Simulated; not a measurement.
# Te2O2, r2SCAN: a self-consistent calculation at fixed positions

Program: an electronic-structure code (development build), plane waves with its own PAW datasets. The cell is a known structure type with other elements put in, at an estimated volume. It was generated, and needn't be a real material.

## Input

Lengths are in Å, energies in eV and positions fractional. Keys for the starting density, mixing and convergence are left out.

```yaml
crystal:
  lattice:
    - [2.952044, 2.156247, 0.0]
    - [2.952044, -2.156247, 0.0]
    - [1.074732, 0.0, -6.376535]
  atoms:
    - { symbol: Te, position: [0.5, 0.0, 0.0] }
    - { symbol: Te, position: [0.0, 0.5, 0.5] }
    - { symbol: O, position: [0.4179, 0.5821, 0.75] }
    - { symbol: O, position: [0.5821, 0.4179, 0.25] }
kpoints:
  mp_grid: { grid: [5, 5, 3], shift: [0.5, 0.5, 0.5] }
magnetization:
  spin_polarized: false
scf:
  occupations: { method: fermi_dirac }
  lower_state_search: "off"
hamiltonian:
  pseudopotentials: { kind: paw }
  xc: r2scan
basis:
  ecutwfc: 500
```

## Result

- Free energy: -15121.6708 eV per cell, -3780.4177 eV per atom (its zero depends on the PAW datasets)
- Energy extrapolated to zero smearing: -15121.6444 eV per cell
- Valence electrons: 44
- k-points at the start of the run: 24
- Spin: not polarised

Electrons near each atom are the smooth valence density's integral over a sphere (radii in Å: Te 1.40, O 0.95). The spheres may overlap, only waves up to 11 Å⁻¹ are summed, and the values aren't ionic charges.

| Atom | Electrons |
|---|---|
| Te 1 | 13.70 |
| Te 2 | 13.70 |
| O 3 | 5.47 |
| O 4 | 5.47 |

Long-wave Fourier components of the smooth valence density, as its integral over the cell times exp(-iG·r), in electrons:

| h k l | d, Å | Re | Im |
|---|---|---|---|
| 0 1 0 | 3.465 | -8.08 | 0.00 |
| 1 0 0 | 3.465 | -8.08 | 0.00 |
| 0 0 2 | 3.188 | 10.4 | 0.00 |
| 0 1 1 | 3.180 | 14.8 | 0.00 |
| 1 0 1 | 3.180 | -14.8 | 0.00 |
| 0 1 -1 | 2.926 | 22.3 | 0.00 |
| 1 0 -1 | 2.926 | -22.3 | 0.00 |
| 1 1 0 | 2.911 | -9.35 | 0.00 |
| 0 1 2 | 2.471 | 6.61 | 0.00 |
| 1 0 2 | 2.471 | 6.61 | 0.00 |
| 1 1 2 | 2.353 | -22.2 | 0.00 |
| 0 1 -2 | 2.239 | 6.31 | 0.00 |
| 1 0 -2 | 2.239 | 6.31 | 0.00 |
| 1 -1 0 | 2.156 | -9.63 | 0.00 |

This state isn't known to be the ground state.
